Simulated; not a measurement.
# SnAsLi, a composed functional: a self-consistent calculation at fixed positions

Program: an electronic-structure code (development build), plane waves with its own PAW datasets. The cell is a known structure type with other elements put in, then strained and with its atoms displaced. It was generated, and needn't be a real material.

## Input

Lengths are in Å, energies in eV and positions fractional. Keys for the starting density, mixing and convergence are left out.

```yaml
crystal:
  lattice:
    - [0.006632, 3.127061, 3.17963]
    - [3.155203, 0.012227, 3.174035]
    - [3.155469, 3.121733, 0.011961]
  atoms:
    - { symbol: Sn, position: [0.935418, 0.957896, 0.078744] }
    - { symbol: As, position: [0.784383, 0.764271, 0.736706] }
    - { symbol: Li, position: [0.423871, 0.432699, 0.619242] }
kpoints:
  mp_grid: { grid: [3, 3, 3], shift: [0, 0, 0] }
magnetization:
  spin_polarized: false
scf:
  occupations: { method: fermi_dirac }
hamiltonian:
  pseudopotentials: { kind: paw }
  xc:
    exchange: pbe
    correlation: pbe
    exx: [{ coeff: 0.386, omega: 0.811 }, { coeff: 0.106 }]
basis:
  ecutwfc: 420
```

## Result

The hybrid ran on the mesh above. Its free energy and density were then corrected to a 5×5×5 mesh, by adding the change that a PBE run showed between the two meshes.

- Free energy: -11091.9960 eV per cell, -3697.3320 eV per atom (its zero depends on the PAW datasets)
- Valence electrons: 32
- k-points at the start of the run: 14
- Spin: not polarised

Electrons near each atom are the smooth valence density's integral over a sphere (radii in Å: Sn 1.40, As 1.40, Li 1.40). The spheres may overlap, only waves up to 11 Å⁻¹ are summed, and the values aren't ionic charges.

| Atom | Electrons |
|---|---|
| Sn 1 | 12.36 |
| As 2 | 14.30 |
| Li 3 | 2.88 |

Long-wave Fourier components of the smooth valence density, as its integral over the cell times exp(-iG·r), in electrons:

| h k l | d, Å | Re | Im |
|---|---|---|---|
| 1 1 1 | 3.646 | 4.75 | -9.70 |
| 1 0 0 | 3.635 | 9.29 | 13.8 |
| 0 0 1 | 3.627 | 5.80 | 8.20 |
| 0 1 0 | 3.627 | 8.24 | 12.8 |
| 1 1 0 | 3.171 | -2.10 | 9.93 |
| 0 1 1 | 3.152 | -0.39 | -2.48 |
| 1 0 1 | 3.118 | -0.09 | 0.12 |
| 1 2 1 | 2.238 | 14.4 | 0.98 |
| 1 0 -1 | 2.233 | 11.9 | 3.85 |
| 2 1 1 | 2.229 | 13.5 | 0.86 |
| 1 1 2 | 2.219 | 14.8 | -3.85 |
| 0 1 -1 | 2.217 | 12.7 | 4.19 |
| 1 -1 0 | 2.214 | 15.2 | -0.06 |
| 2 2 1 | 1.913 | 6.04 | 8.27 |

This state isn't known to be the ground state.
